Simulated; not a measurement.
# SbYNi, PBE0: a self-consistent calculation at fixed positions

Program: an electronic-structure code (development build), plane waves with its own PAW datasets. The cell is a crystal's, with a point defect. It was generated, and needn't be a real material.

## Input

Lengths are in Å, energies in eV and positions fractional. Keys for the starting density, mixing and convergence are left out.

```yaml
crystal:
  lattice:
    - [-0.014505, 3.230935, 3.211357]
    - [3.180453, 0.015844, 3.181008]
    - [3.190461, 3.210594, 0.005836]
  atoms:
    - { symbol: Sb, position: [0.592944, 0.465423, 0.444766] }
    - { symbol: "Y", position: [0.039333, 0.956159, 0.998576] }
    - { symbol: Ni, position: [0.358973, 0.182088, 0.208784] }
kpoints:
  mp_grid: { grid: [3, 3, 3], shift: [0, 0, 0] }
magnetization:
  spin_polarized: false
scf:
  occupations: { method: fermi_dirac }
hamiltonian:
  pseudopotentials: { kind: paw }
  xc: pbe0
basis:
  ecutwfc: 420
```

## Result

The hybrid ran on the mesh above. Its free energy and density were then corrected to a 5×5×5 mesh, by adding the change that a PBE run showed between the two meshes.

- Free energy: -16179.4995 eV per cell, -5393.1665 eV per atom (its zero depends on the PAW datasets)
- Valence electrons: 44
- k-points at the start of the run: 14
- Spin: not polarised

Electrons near each atom are the smooth valence density's integral over a sphere (radii in Å: Sb 1.40, Y 1.40, Ni 1.38). The spheres may overlap, only waves up to 11 Å⁻¹ are summed, and the values aren't ionic charges.

| Atom | Electrons |
|---|---|
| Sb 1 | 13.25 |
| Y 2 | 8.93 |
| Ni 3 | 17.80 |

Long-wave Fourier components of the smooth valence density, as the integral over the cell of the density times exp(-iG·r), in electrons:

| h k l | d, Å | Re | Im |
|---|---|---|---|
| 1 0 0 | 3.720 | -11.9 | -7.44 |
| 1 1 1 | 3.697 | -3.95 | 15.4 |
| 0 0 1 | 3.688 | 0.55 | -18.0 |
| 0 1 0 | 3.673 | 2.28 | -14.1 |
| 1 0 1 | 3.213 | 1.72 | 2.32 |
| 1 1 0 | 3.193 | 0.65 | 0.41 |
| 0 1 1 | 3.193 | 2.34 | -2.38 |
| 2 1 1 | 2.278 | 18.0 | -11.9 |
| 1 0 -1 | 2.266 | 14.2 | -15.7 |
| 1 -1 0 | 2.266 | 12.8 | -17.0 |
| 1 1 2 | 2.263 | 21.1 | 5.30 |
| 0 1 -1 | 2.252 | 21.4 | 2.00 |
| 1 2 1 | 2.249 | 20.3 | 7.18 |
| 2 0 1 | 1.943 | 7.70 | 7.37 |

This state isn't known to be the ground state. Spin polarisation was switched off, and a magnetic state may lie much lower.
